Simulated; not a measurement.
# S8Tl4Au2P2, r2SCAN: a self-consistent calculation at fixed positions

Program: an electronic-structure code (development build), plane waves with its own PAW datasets. The cell is a slab in vacuum. It was generated, and needn't be a real material.

## Input

Lengths are in Å, energies in eV and positions fractional. Keys for the starting density, mixing and convergence are left out.

```yaml
crystal:
  lattice:
    - [9.00725, 0.0, 0.0]
    - [-0.459494, 9.075765, 0.0]
    - [0.0, 0.0, 11.761749]
  atoms:
    - { symbol: S, position: [0.221292, 0.725273, 0.163991] }
    - { symbol: S, position: [0.749964, 0.090785, 0.061967] }
    - { symbol: S, position: [0.754947, 0.832225, 0.267477] }
    - { symbol: S, position: [0.202249, 0.471193, 0.359346] }
    - { symbol: Tl, position: [0.135482, 0.107475, 0.277937] }
    - { symbol: Tl, position: [0.839748, 0.449235, 0.156529] }
    - { symbol: S, position: [0.495402, 0.062309, 0.237069] }
    - { symbol: S, position: [0.466502, 0.504339, 0.191076] }
    - { symbol: Au, position: [0.975663, 0.777798, 0.222944] }
    - { symbol: Au, position: [0.9975, 0.030601, 0.019568] }
    - { symbol: P, position: [0.726395, 0.059047, 0.223563] }
    - { symbol: P, position: [0.2636, 0.511293, 0.196202] }
    - { symbol: Tl, position: [0.538181, 0.801373, 0.036115] }
    - { symbol: Tl, position: [0.458486, 0.258465, 0.007233] }
    - { symbol: S, position: [0.817751, 0.19016, 0.34081] }
    - { symbol: S, position: [0.150739, 0.381071, 0.100912] }
kpoints:
  mp_grid: { grid: [2, 2, 1], shift: [0.5, 0.5, 0.0] }
magnetization:
  spin_polarized: false
scf:
  occupations: { method: cold, width: 0.0734 }
  lower_state_search: "off"
hamiltonian:
  pseudopotentials: { kind: paw }
  xc: r2scan
basis:
  ecutwfc: 500
```

## Result

- Free energy: -80927.2739 eV per cell, -5057.9546 eV per atom (its zero depends on the PAW datasets)
- Energy extrapolated to zero smearing: -80927.2739 eV per cell
- Valence electrons: 148
- k-points at the start of the run: 2
- Spin: not polarised

Electrons near each atom are the smooth valence density's integral over a sphere (radii in Å: S 1.32, Tl 1.40, Au 1.40, P 1.39). The spheres may overlap, only waves up to 11 Å⁻¹ are summed, and the values aren't ionic charges.

| Atom | Electrons |
|---|---|
| S 1 | 5.51 |
| S 2 | 5.61 |
| S 3 | 5.61 |
| S 4 | 5.39 |
| Tl 5 | 11.12 |
| Tl 6 | 11.13 |
| S 7 | 5.33 |
| S 8 | 5.68 |
| Au 9 | 18.05 |
| Au 10 | 17.70 |
| P 11 | 5.72 |
| P 12 | 6.35 |
| Tl 13 | 11.11 |
| Tl 14 | 11.13 |
| S 15 | 5.45 |
| S 16 | 5.63 |

Long-wave Fourier components of the smooth valence density, as the integral over the cell of the density times exp(-iG·r), in electrons:

| h k l | d, Å | Re | Im |
|---|---|---|---|
| 0 0 1 | 11.762 | 60.2 | -91.6 |
| 0 1 0 | 9.076 | 19.9 | -3.34 |
| 1 0 0 | 8.996 | 23.0 | 3.20 |
| 0 1 1 | 7.185 | 19.3 | -6.59 |
| 0 1 -1 | 7.185 | 6.78 | 1.97 |
| 1 0 1 | 7.145 | 0.80 | -18.3 |
| 1 0 -1 | 7.145 | -3.06 | 28.0 |
| 1 -1 0 | 6.557 | 18.5 | 5.92 |
| 1 1 0 | 6.233 | 9.23 | 17.9 |
| 0 0 2 | 5.881 | -13.3 | -31.1 |
| 1 -1 1 | 5.727 | 9.72 | -3.17 |
| 1 -1 -1 | 5.727 | 12.9 | 6.98 |
| 1 1 1 | 5.508 | 22.3 | 1.43 |
| 1 1 -1 | 5.508 | -4.96 | 3.18 |

This state isn't known to be the ground state.
